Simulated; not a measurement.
# TlLa3, a composed functional: a self-consistent calculation at fixed positions

Program: an electronic-structure code (development build), plane waves with its own PAW datasets. The cell is a known structure type with other elements put in, then strained and with its atoms displaced. It was generated, and needn't be a real material.

## Input

Lengths are in Å, energies in eV and positions fractional. Keys for the starting density, mixing and convergence are left out.

```yaml
crystal:
  lattice:
    - [4.859192, -0.002276, 0.002977]
    - [-0.002276, 4.847567, -0.000175]
    - [0.002977, -0.000175, 4.855441]
  atoms:
    - { symbol: Tl, position: [0.015195, 0.959888, 0.035573] }
    - { symbol: La, position: [0.043669, 0.507598, 0.491605] }
    - { symbol: La, position: [0.516578, 0.990765, 0.519667] }
    - { symbol: La, position: [0.468401, 0.506771, 0.004273] }
kpoints:
  mp_grid: { grid: [4, 4, 4], shift: [0.5, 0.0, 0.0] }
magnetization:
  spin_polarized: false
scf:
  occupations: { method: fermi_dirac }
  lower_state_search: "off"
hamiltonian:
  pseudopotentials: { kind: paw }
  xc: { exchange: { rpw86: 0.65, pbe: 0.35 }, correlation: lda }
basis:
  ecutwfc: 420
```

## Result

- Free energy: -30648.3821 eV per cell, -7662.0955 eV per atom (its zero depends on the PAW datasets)
- Energy extrapolated to zero smearing: -30648.3026 eV per cell
- Valence electrons: 46
- k-points at the start of the run: 32
- Spin: not polarised

Electrons near each atom are the smooth valence density's integral over a sphere (radii in Å: Tl 1.40, La 1.40). The spheres may overlap, only waves up to 11 Å⁻¹ are summed, and the values aren't ionic charges.

| Atom | Electrons |
|---|---|
| Tl 1 | 11.56 |
| La 2 | 8.49 |
| La 3 | 8.45 |
| La 4 | 8.49 |

Long-wave Fourier components of the smooth valence density, as its integral over the cell times exp(-iG·r), in electrons:

| h k l | d, Å | Re | Im |
|---|---|---|---|
| 1 0 0 | 4.859 | 2.68 | -3.63 |
| 0 0 1 | 4.855 | 2.64 | -1.94 |
| 0 1 0 | 4.848 | 2.52 | 3.61 |
| 1 0 1 | 3.437 | 2.70 | -3.36 |
| 1 -1 0 | 3.433 | 2.61 | 0.41 |
| 1 0 -1 | 3.433 | 3.37 | 1.61 |
| 0 1 -1 | 3.431 | 2.23 | 2.32 |
| 0 1 1 | 3.430 | 3.08 | 0.91 |
| 1 1 0 | 3.430 | 3.17 | 3.82 |
| 1 -1 1 | 2.805 | 15.7 | -4.32 |
| 1 1 1 | 2.803 | 16.8 | -1.51 |
| 1 -1 -1 | 2.802 | 16.6 | -0.97 |
| 1 1 -1 | 2.800 | 16.2 | 1.98 |
| 2 0 0 | 2.430 | 12.3 | -1.80 |

This state isn't known to be the ground state.
